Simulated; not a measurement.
# O6Tb2H6, PBE: a self-consistent calculation at fixed positions

Program: an electronic-structure code (development build), plane waves with its own PAW datasets. The cell is a slab in vacuum. It was generated, and needn't be a real material.

## Input

Lengths are in Å, energies in eV and positions fractional. Keys for the starting density, mixing and convergence are left out.

```yaml
crystal:
  lattice:
    - [6.412039, 0.0, 0.0]
    - [-3.005389, -5.649799, 0.0]
    - [0.0, 0.0, 12.953446]
  atoms:
    - { symbol: O, position: [0.330589, 0.395734, 0.061723] }
    - { symbol: O, position: [0.401709, 0.077196, 0.219789] }
    - { symbol: O, position: [0.091757, 0.673083, 0.077663] }
    - { symbol: O, position: [0.70365, 0.589953, 0.217587] }
    - { symbol: O, position: [0.607568, 0.900995, 0.070174] }
    - { symbol: O, position: [0.939195, 0.316963, 0.212591] }
    - { symbol: Tb, position: [0.681622, 0.340398, 0.070612] }
    - { symbol: Tb, position: [0.339388, 0.648664, 0.220608] }
    - { symbol: H, position: [0.128567, 0.252517, 0.079131] }
    - { symbol: H, position: [0.284965, 0.117529, 0.216224] }
    - { symbol: H, position: [0.10948, 0.834629, 0.07167] }
    - { symbol: H, position: [0.865391, 0.704973, 0.215571] }
    - { symbol: H, position: [0.732673, 0.884577, 0.065826] }
    - { symbol: H, position: [0.870594, 0.124116, 0.220778] }
kpoints:
  mp_grid: { grid: [3, 3, 1], shift: [0.5, 0.0, 0.0] }
magnetization:
  spin_polarized: false
scf:
  occupations: { method: fermi_dirac }
  lower_state_search: "off"
hamiltonian:
  pseudopotentials: { kind: paw }
  xc: pbe
basis:
  ecutwfc: 420
```

## Result

- Free energy: -23380.1300 eV per cell, -1670.0093 eV per atom (its zero depends on the PAW datasets)
- Energy extrapolated to zero smearing: -23379.2997 eV per cell
- Valence electrons: 80
- k-points at the start of the run: 5
- Spin: not polarised

Electrons near each atom are the smooth valence density's integral over a sphere (radii in Å: O 0.95, Tb 1.40, H 0.66). The spheres may overlap, only waves up to 11 Å⁻¹ are summed, and the values aren't ionic charges.

| Atom | Electrons |
|---|---|
| O 1 | 5.55 |
| O 2 | 5.81 |
| O 3 | 5.74 |
| O 4 | 5.78 |
| O 5 | 5.86 |
| O 6 | 5.64 |
| Tb 7 | 16.62 |
| Tb 8 | 16.60 |
| H 9 | 0.64 |
| H 10 | 1.26 |
| H 11 | 1.01 |
| H 12 | 1.11 |
| H 13 | 1.40 |
| H 14 | 0.77 |

Long-wave Fourier components of the smooth valence density, as its integral over the cell times exp(-iG·r), in electrons:

| h k l | d, Å | Re | Im |
|---|---|---|---|
| 0 0 1 | 12.953 | 43.0 | -55.0 |
| 0 0 2 | 6.477 | -10.5 | -42.1 |
| 1 0 0 | 5.661 | -16.7 | 0.84 |
| 0 1 0 | 5.650 | -20.7 | -0.46 |
| 1 -1 0 | 5.491 | -16.3 | 1.37 |
| 1 0 1 | 5.187 | -12.7 | 18.0 |
| 1 0 -1 | 5.187 | -4.60 | -4.61 |
| 0 1 1 | 5.179 | -6.99 | 8.53 |
| 0 1 -1 | 5.179 | -15.1 | -20.0 |
| 1 -1 1 | 5.056 | -4.11 | 6.55 |
| 1 -1 -1 | 5.056 | -14.2 | -16.0 |
| 0 0 3 | 4.318 | -10.4 | -4.52 |
| 1 0 2 | 4.262 | 6.46 | 20.1 |
| 1 0 -2 | 4.262 | -2.02 | 4.68 |

This state isn't known to be the ground state.
